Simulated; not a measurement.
# Ni2LiI, a composed functional: a self-consistent calculation at fixed positions

Program: an electronic-structure code (development build), plane waves with its own PAW datasets. The cell is a known structure type with other elements put in, then strained and with its atoms displaced. It was generated, and needn't be a real material.

## Input

Lengths are in Å, energies in eV and positions fractional. Keys for the starting density, mixing and convergence are left out.

```yaml
crystal:
  lattice:
    - [0.002302, 3.280691, 3.25503]
    - [3.259565, -0.025698, 3.28303]
    - [3.217669, 3.266793, 0.016199]
  atoms:
    - { symbol: Ni, position: [0.27405, 0.267321, 0.268292], spin: 2.0 }
    - { symbol: Ni, position: [0.777504, 0.701656, 0.686388], spin: 2.0 }
    - { symbol: Li, position: [0.420856, 0.564282, 0.505535] }
    - { symbol: I, position: [0.06829, 0.939469, 0.002791] }
kpoints:
  mp_grid: { grid: [3, 3, 3], shift: [0, 0, 0] }
magnetization:
  spin_polarized: true
scf:
  occupations: { method: fermi_dirac }
hamiltonian:
  pseudopotentials: { kind: paw }
  xc: { preset: r2scan0, exx: 0.242 }
basis:
  ecutwfc: 500
```

## Result

- Free energy: -19416.5869 eV per cell, -4854.1467 eV per atom (its zero depends on the PAW datasets)
- Energy extrapolated to zero smearing: -19416.5851 eV per cell
- Valence electrons: 56
- k-points at the start of the run: 14
- Spin: collinear
- Total spin moment of the cell: about 2.3 μB

Electrons near each atom are the smooth valence density's integral over a sphere (radii in Å: Ni 1.38, Li 1.40, I 1.40). The spheres may overlap, only waves up to 11 Å⁻¹ are summed, and the values aren't ionic charges. The spin moments are the program's own, from other spheres that don't overlap.

| Atom | Electrons | Spin moment, μB |
|---|---|---|
| Ni 1 | 17.33 | 1.02 |
| Ni 2 | 17.37 | 1.01 |
| Li 3 | 2.85 | 0.01 |
| I 4 | 15.14 | 0.03 |

Long-wave Fourier components of the smooth valence density, as its integral over the cell times exp(-iG·r), in electrons:

| h k l | d, Å | Re | Im |
|---|---|---|---|
| 0 1 0 | 3.803 | 3.01 | 4.67 |
| 1 1 1 | 3.763 | 22.8 | 0.12 |
| 1 0 0 | 3.759 | 9.25 | -5.99 |
| 0 0 1 | 3.738 | 2.15 | -1.22 |
| 1 0 1 | 3.286 | -16.1 | -3.26 |
| 1 1 0 | 3.261 | -15.0 | 1.46 |
| 0 1 1 | 3.237 | -12.8 | -3.01 |
| 1 -1 0 | 2.320 | 28.7 | -10.3 |
| 0 1 -1 | 2.319 | 32.2 | 1.35 |
| 1 2 1 | 2.313 | 27.0 | 5.05 |
| 2 1 1 | 2.311 | 29.2 | -4.59 |
| 1 1 2 | 2.292 | 26.4 | 3.25 |
| 1 0 -1 | 2.282 | 29.8 | -8.96 |
| 1 -1 1 | 1.989 | 2.59 | -5.61 |

This state isn't known to be the ground state.
